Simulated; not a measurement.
# Lu2S2, ωPBEh: a self-consistent calculation at fixed positions

Program: an electronic-structure code (development build), plane waves with its own PAW datasets. The cell is a known structure type with other elements put in, at an estimated volume. It was generated, and needn't be a real material.

## Input

Lengths are in Å, energies in eV and positions fractional. Keys for the starting density, mixing and convergence are left out.

```yaml
crystal:
  lattice:
    - [1.890589, 3.274594, 0.0]
    - [-1.890589, 3.274594, 0.0]
    - [0.0, 0.0, 6.325188]
  atoms:
    - { symbol: Lu, position: [0.0, 0.0, 0.0] }
    - { symbol: Lu, position: [0.0, 0.0, 0.5] }
    - { symbol: S, position: [0.3333, 0.3334, 0.25] }
    - { symbol: S, position: [0.6666, 0.6667, 0.75] }
kpoints:
  mp_grid: { grid: [3, 3, 2], shift: [0, 0, 0] }
magnetization:
  spin_polarized: false
scf:
  occupations: { method: fermi_dirac }
hamiltonian:
  pseudopotentials: { kind: paw }
  xc: wpbeh
basis:
  ecutwfc: 420
```

## Result

The hybrid ran on the mesh above. Its free energy and density were then corrected to a 6×6×3 mesh, by adding the change that a PBE run showed between the two meshes.

- Free energy: -31259.8860 eV per cell, -7814.9715 eV per atom (its zero depends on the PAW datasets)
- Valence electrons: 62
- k-points at the start of the run: 8
- Spin: not polarised

Electrons near each atom are the smooth valence density's integral over a sphere (radii in Å: Lu 1.40, S 1.32). The spheres may overlap, only waves up to 11 Å⁻¹ are summed, and the values aren't ionic charges.

| Atom | Electrons |
|---|---|
| Lu 1 | 23.06 |
| Lu 2 | 23.06 |
| S 3 | 5.59 |
| S 4 | 5.59 |

Long-wave Fourier components of the smooth valence density, as the integral over the cell of the density times exp(-iG·r), in electrons:

| h k l | d, Å | Re | Im |
|---|---|---|---|
| 1 0 0 | 3.275 | 33.1 | 0.00 |
| 0 1 0 | 3.275 | 33.1 | 0.00 |
| 1 1 0 | 3.275 | 33.1 | 0.00 |
| 0 0 2 | 3.163 | 29.4 | 0.00 |
| 1 0 1 | 2.908 | -4.36 | 0.00 |
| 1 0 -1 | 2.908 | 4.36 | 0.00 |
| 0 1 1 | 2.908 | -4.36 | 0.00 |
| 0 1 -1 | 2.908 | 4.36 | 0.00 |
| 1 1 1 | 2.908 | 4.36 | 0.00 |
| 1 1 -1 | 2.908 | -4.36 | 0.00 |
| 1 0 2 | 2.275 | 29.6 | 0.00 |
| 1 0 -2 | 2.275 | 29.6 | 0.00 |
| 0 1 2 | 2.275 | 29.6 | 0.00 |
| 0 1 -2 | 2.275 | 29.6 | 0.00 |

This state isn't known to be the ground state.
